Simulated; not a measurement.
# N2Ba2, a composed functional: a self-consistent calculation at fixed positions

Program: an electronic-structure code (development build), plane waves with its own PAW datasets. The cell is a known structure type with other elements put in, then strained and with its atoms displaced. It was generated, and needn't be a real material.

## Input

Lengths are in Å, energies in eV and positions fractional. Keys for the starting density, mixing and convergence are left out.

```yaml
crystal:
  lattice:
    - [4.086699, 0.006984, 0.005813]
    - [-2.037301, 3.536515, -0.003238]
    - [0.00583, -2.360652, 6.961977]
  atoms:
    - { symbol: "N", position: [0.507858, 0.015337, 0.505571] }
    - { symbol: Ba, position: [0.232358, 0.490017, 0.723336] }
    - { symbol: Ba, position: [0.76217, 0.502077, 0.274926] }
    - { symbol: "N", position: [0.006643, 0.017172, 0.002985] }
kpoints:
  mp_grid: { grid: [5, 5, 3], shift: [0.0, 0.0, 0.0] }
magnetization:
  spin_polarized: false
scf:
  occupations: { method: fermi_dirac }
  lower_state_search: "off"
hamiltonian:
  pseudopotentials: { kind: paw }
  xc: { exchange: r2scan, correlation: pbe }
basis:
  ecutwfc: 500
```

## Result

- Free energy: -12697.0019 eV per cell, -3174.2505 eV per atom (its zero depends on the PAW datasets)
- Energy extrapolated to zero smearing: -12696.8609 eV per cell
- Valence electrons: 30
- k-points at the start of the run: 38
- Spin: not polarised

Electrons near each atom are the smooth valence density's integral over a sphere (radii in Å: N 1.02, Ba 1.40). The spheres may overlap, only waves up to 11 Å⁻¹ are summed, and the values aren't ionic charges.

| Atom | Electrons |
|---|---|
| N 1 | 4.60 |
| Ba 2 | 7.38 |
| Ba 3 | 7.37 |
| N 4 | 4.43 |

Long-wave Fourier components of the smooth valence density, as its integral over the cell times exp(-iG·r), in electrons:

| h k l | d, Å | Re | Im |
|---|---|---|---|
| 0 0 1 | 6.962 | -2.55 | 0.07 |
| 1 0 0 | 3.496 | 0.72 | 0.05 |
| 0 1 -1 | 3.490 | 0.97 | -0.08 |
| 1 -1 0 | 3.483 | -0.59 | 0.08 |
| 0 0 2 | 3.481 | -0.45 | -0.51 |
| 1 0 -1 | 3.354 | -0.63 | -0.24 |
| 0 1 0 | 3.352 | -0.68 | -0.98 |
| 1 -1 1 | 3.350 | -0.46 | 0.24 |
| 1 0 1 | 2.936 | 13.2 | -0.36 |
| 0 1 -2 | 2.930 | 13.2 | -0.25 |
| 1 -1 -1 | 2.923 | 13.3 | 0.49 |
| 1 -1 2 | 2.701 | 1.98 | 0.16 |
| 0 1 1 | 2.700 | 1.03 | 0.05 |
| 1 0 -2 | 2.700 | 1.19 | -0.06 |

This state isn't known to be the ground state.
